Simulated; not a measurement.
# O6TaYBa2, PBE: a self-consistent calculation at fixed positions

Program: an electronic-structure code (development build), plane waves with its own PAW datasets. The cell is disordered. It was generated, and needn't be a real material.

## Input

Lengths are in Å, energies in eV and positions fractional. Keys for the starting density, mixing and convergence are left out.

```yaml
crystal:
  lattice:
    - [6.118796, 0.298299, 0.385604]
    - [-0.068238, 6.016021, 0.136393]
    - [0.139943, -0.781729, 4.311682]
  atoms:
    - { symbol: O, position: [0.325012, 0.658251, 0.14755] }
    - { symbol: O, position: [0.469777, 0.477156, 0.314598] }
    - { symbol: O, position: [0.996598, 0.14563, 0.264256] }
    - { symbol: O, position: [0.813796, 0.361052, 0.428965] }
    - { symbol: Ta, position: [0.790873, 0.12278, 0.854583] }
    - { symbol: O, position: [0.236511, 0.220169, 0.113299] }
    - { symbol: O, position: [0.557207, 0.437096, 0.654617] }
    - { symbol: "Y", position: [0.160609, 0.394374, 0.648916] }
    - { symbol: Ba, position: [0.359236, 0.887979, 0.683619] }
    - { symbol: Ba, position: [0.903353, 0.733985, 0.246887] }
kpoints:
  mp_grid: { grid: [3, 3, 4], shift: [0.0, 0.0, 0.5] }
magnetization:
  spin_polarized: false
scf:
  occupations: { method: fermi_dirac }
  lower_state_search: "off"
hamiltonian:
  pseudopotentials: { kind: paw }
  xc: pbe
basis:
  ecutwfc: 420
```

## Result

- Free energy: -29071.8352 eV per cell, -2907.1835 eV per atom (its zero depends on the PAW datasets)
- Energy extrapolated to zero smearing: -29071.7127 eV per cell
- Valence electrons: 80
- k-points at the start of the run: 18
- Spin: not polarised

Electrons near each atom are the smooth valence density's integral over a sphere (radii in Å: O 0.95, Ta 1.40, Y 1.40, Ba 1.40). The spheres may overlap, only waves up to 11 Å⁻¹ are summed, and the values aren't ionic charges.

| Atom | Electrons |
|---|---|
| O 1 | 5.57 |
| O 2 | 5.50 |
| O 3 | 5.59 |
| O 4 | 5.51 |
| Ta 5 | 10.94 |
| O 6 | 5.54 |
| O 7 | 5.48 |
| Y 8 | 8.98 |
| Ba 9 | 7.52 |
| Ba 10 | 7.55 |

Long-wave Fourier components of the smooth valence density, as the integral over the cell of the density times exp(-iG·r), in electrons:

| h k l | d, Å | Re | Im |
|---|---|---|---|
| 1 0 0 | 6.107 | 3.71 | -3.05 |
| 0 1 0 | 5.936 | -7.23 | -13.0 |
| 1 1 0 | 4.374 | 13.1 | -1.73 |
| 0 0 1 | 4.312 | -3.88 | -2.72 |
| 1 -1 0 | 4.149 | 3.29 | 12.2 |
| 0 1 -1 | 3.789 | 5.88 | -3.58 |
| 1 0 1 | 3.686 | -1.10 | -7.22 |
| 1 0 -1 | 3.379 | 4.54 | 3.14 |
| 1 -1 1 | 3.290 | -2.59 | -5.92 |
| 0 1 1 | 3.250 | 14.5 | 6.04 |
| 1 1 -1 | 3.154 | 2.06 | 6.83 |
| 2 0 0 | 3.054 | -5.75 | 10.3 |
| 1 1 1 | 2.994 | -3.01 | 3.17 |
| 0 2 0 | 2.968 | -1.84 | 0.21 |

This state isn't known to be the ground state.
